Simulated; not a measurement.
# Tb3Mn3SiGa2, r2SCAN: a self-consistent calculation at fixed positions

Program: an electronic-structure code (development build), plane waves with its own PAW datasets. The cell matches entry 1532926 of the Crystallography Open Database, at 1.046 times its volume per atom.

## Input

Lengths are in Å, energies in eV and positions fractional. Keys for the starting density, mixing and convergence are left out.

```yaml
crystal:
  lattice:
    - [7.096346, 0.0, 0.0]
    - [-3.548173, 6.145618, 0.0]
    - [0.0, 0.0, 4.339024]
  atoms:
    - { symbol: Tb, position: [0.564, 0.0, 0.5] }
    - { symbol: Tb, position: [0.436, 0.436, 0.5] }
    - { symbol: Tb, position: [0.0, 0.564, 0.5] }
    - { symbol: Mn, position: [0.244, 0.0, 0.0] }
    - { symbol: Mn, position: [0.756, 0.756, 0.0] }
    - { symbol: Mn, position: [0.0, 0.244, 0.0] }
    - { symbol: Si, position: [0.0, 0.0, 0.5] }
    - { symbol: Ga, position: [0.3333, 0.6667, 0.0] }
    - { symbol: Ga, position: [0.6667, 0.3333, 0.0] }
kpoints:
  mp_grid: { grid: [3, 3, 4], shift: [0.0, 0.0, 0.5] }
magnetization:
  spin_polarized: false
scf:
  occupations: { method: fermi_dirac, width: 0.1396 }
  lower_state_search: standard
hamiltonian:
  pseudopotentials: { kind: paw }
  xc: r2scan
basis:
  ecutwfc: 500
```

## Result

- Free energy: -49782.8793 eV per cell, -5531.4310 eV per atom (its zero depends on the PAW datasets)
- Energy extrapolated to zero smearing: -49782.1691 eV per cell
- Valence electrons: 132
- k-points at the start of the run: 18 (the crystal's symmetry wasn't imposed)
- Spin: not polarised

Electrons near each atom are the smooth valence density's integral over a sphere (radii in Å: Tb 1.40, Mn 1.40, Si 1.40, Ga 1.40). The spheres may overlap, only waves up to 11 Å⁻¹ are summed, and the values aren't ionic charges.

| Atom | Electrons |
|---|---|
| Tb 1 | 16.79 |
| Tb 2 | 16.79 |
| Tb 3 | 16.79 |
| Mn 4 | 14.14 |
| Mn 5 | 14.14 |
| Mn 6 | 14.14 |
| Si 7 | 3.09 |
| Ga 8 | 12.19 |
| Ga 9 | 12.19 |

Long-wave Fourier components of the smooth valence density, as its integral over the cell times exp(-iG·r), in electrons:

| h k l | d, Å | Re | Im |
|---|---|---|---|
| 0 1 0 | 6.146 | -7.98 | 0.00 |
| 1 0 0 | 6.146 | -7.98 | 0.00 |
| 1 -1 0 | 6.146 | -7.99 | 0.00 |
| 0 0 1 | 4.339 | 13.2 | 0.00 |
| 1 1 0 | 3.548 | -4.00 | -2.44 |
| 1 -2 0 | 3.548 | -4.00 | -2.44 |
| 2 -1 0 | 3.548 | -4.00 | 2.44 |
| 0 1 1 | 3.545 | 11.6 | 0.00 |
| 0 1 -1 | 3.545 | 11.6 | 0.00 |
| 1 0 1 | 3.545 | 11.6 | 0.00 |
| 1 0 -1 | 3.545 | 11.6 | 0.00 |
| 1 -1 1 | 3.545 | 11.6 | 0.00 |
| 1 -1 -1 | 3.545 | 11.6 | 0.00 |
| 0 2 0 | 3.073 | 9.52 | 0.00 |

This state isn't known to be the ground state.
